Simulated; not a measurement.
# Be2IO4Lu, PBE: a self-consistent calculation at fixed positions

Program: an electronic-structure code (development build), plane waves with its own PAW datasets. The cell is a known structure type with other elements put in, at an estimated volume. It was generated, and needn't be a real material.

## Input

Lengths are in Å, energies in eV and positions fractional. Keys for the starting density, mixing and convergence are left out.

```yaml
crystal:
  lattice:
    - [3.464056, 0.0, 0.0]
    - [0.0, 3.464056, 0.0]
    - [0.0, 0.0, 8.540037]
  atoms:
    - { symbol: Be, position: [0.5, 0.5, 0.7428] }
    - { symbol: Be, position: [0.5, 0.5, 0.2572] }
    - { symbol: I, position: [0.0, 0.0, 0.5] }
    - { symbol: O, position: [0.5, 0.0, 0.86] }
    - { symbol: O, position: [0.0, 0.5, 0.86] }
    - { symbol: O, position: [0.5, 0.0, 0.14] }
    - { symbol: O, position: [0.0, 0.5, 0.14] }
    - { symbol: Lu, position: [0.0, 0.0, 0.0] }
kpoints:
  mp_grid: { grid: [5, 5, 2], shift: [0.5, 0.5, 0.5] }
magnetization:
  spin_polarized: false
scf:
  occupations: { method: gaussian, width: 0.0138 }
  lower_state_search: "off"
hamiltonian:
  pseudopotentials: { kind: paw }
  xc: pbe
basis:
  ecutwfc: 420
```

## Result

- Free energy: -24699.9106 eV per cell, -3087.4888 eV per atom (its zero depends on the PAW datasets)
- Energy extrapolated to zero smearing: -24699.9096 eV per cell
- Valence electrons: 70
- k-points at the start of the run: 6
- Spin: not polarised

Electrons near each atom are the smooth valence density's integral over a sphere (radii in Å: Be 1.31, I 1.40, O 0.95, Lu 1.40). The spheres may overlap, only waves up to 11 Å⁻¹ are summed, and the values aren't ionic charges.

| Atom | Electrons |
|---|---|
| Be 1 | 1.60 |
| Be 2 | 1.60 |
| I 3 | 15.09 |
| O 4 | 5.68 |
| O 5 | 5.68 |
| O 6 | 5.68 |
| O 7 | 5.68 |
| Lu 8 | 23.83 |

Long-wave Fourier components of the smooth valence density, as its integral over the cell times exp(-iG·r), in electrons:

| h k l | d, Å | Re | Im |
|---|---|---|---|
| 0 0 1 | 8.540 | 22.6 | 0.00 |
| 0 0 2 | 4.270 | 27.3 | 0.00 |
| 0 1 0 | 3.464 | 28.9 | 0.00 |
| 1 0 0 | 3.464 | 28.9 | 0.00 |
| 0 1 1 | 3.210 | 7.17 | 0.00 |
| 0 1 -1 | 3.210 | 7.17 | 0.00 |
| 1 0 1 | 3.210 | 7.17 | 0.00 |
| 1 0 -1 | 3.210 | 7.17 | 0.00 |
| 0 0 3 | 2.847 | -8.32 | 0.00 |
| 0 1 2 | 2.690 | 25.7 | 0.00 |
| 0 1 -2 | 2.690 | 25.7 | 0.00 |
| 1 0 2 | 2.690 | 25.7 | 0.00 |
| 1 0 -2 | 2.690 | 25.7 | 0.00 |
| 1 1 0 | 2.450 | 8.19 | 0.00 |

This state isn't known to be the ground state.
